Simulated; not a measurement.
# As2Mn2Yb, PBE: a self-consistent calculation at fixed positions

Program: an electronic-structure code (development build), plane waves with its own PAW datasets. The cell is strained, with displaced atoms. It was generated, and needn't be a real material.

## Input

Lengths are in Å, energies in eV and positions fractional. Keys for the starting density, mixing and convergence are left out.

```yaml
crystal:
  lattice:
    - [2.153828, 3.677892, 0.061164]
    - [-2.149972, 3.675665, 0.053916]
    - [0.011944, 0.109488, 6.980427]
  atoms:
    - { symbol: As, position: [0.351106, 0.317468, 0.261251] }
    - { symbol: As, position: [0.678229, 0.680916, 0.731789] }
    - { symbol: Mn, position: [0.325276, 0.340943, 0.624343] }
    - { symbol: Mn, position: [0.677248, 0.674935, 0.376037] }
    - { symbol: Yb, position: [0.977185, 0.014669, 0.012091] }
kpoints:
  mp_grid: { grid: [5, 5, 3], shift: [0.5, 0.0, 0.5] }
magnetization:
  spin_polarized: false
scf:
  occupations: { method: fermi_dirac }
  lower_state_search: "off"
hamiltonian:
  pseudopotentials: { kind: paw }
  xc: pbe
basis:
  ecutwfc: 420
```

## Result

- Free energy: -31305.3194 eV per cell, -6261.0639 eV per atom (its zero depends on the PAW datasets)
- Energy extrapolated to zero smearing: -31305.1193 eV per cell
- Valence electrons: 84
- k-points at the start of the run: 38
- Spin: not polarised

Electrons near each atom are the smooth valence density's integral over a sphere (radii in Å: As 1.40, Mn 1.40, Yb 1.40). The spheres may overlap, only waves up to 11 Å⁻¹ are summed, and the values aren't ionic charges.

| Atom | Electrons |
|---|---|
| As 1 | 14.17 |
| As 2 | 14.15 |
| Mn 3 | 14.25 |
| Mn 4 | 14.27 |
| Yb 5 | 21.95 |

Long-wave Fourier components of the smooth valence density, as its integral over the cell times exp(-iG·r), in electrons:

| h k l | d, Å | Re | Im |
|---|---|---|---|
| 0 0 1 | 6.978 | -0.42 | -1.70 |
| 1 0 0 | 3.716 | -4.02 | 3.80 |
| 0 1 0 | 3.712 | -2.80 | -1.16 |
| 1 1 0 | 3.675 | -7.27 | 2.80 |
| 0 0 2 | 3.489 | -3.80 | -3.66 |
| 1 0 1 | 3.305 | 20.9 | 2.20 |
| 0 1 1 | 3.295 | 19.6 | -4.49 |
| 1 1 1 | 3.295 | 31.6 | -1.38 |
| 0 1 -1 | 3.260 | 31.5 | -0.35 |
| 1 0 -1 | 3.254 | 28.9 | 1.62 |
| 1 1 -1 | 3.211 | 21.9 | 2.74 |
| 1 1 2 | 2.571 | 37.4 | -2.75 |
| 1 0 2 | 2.567 | 10.1 | -0.54 |
| 0 1 2 | 2.559 | 8.51 | -2.23 |

This state isn't known to be the ground state.
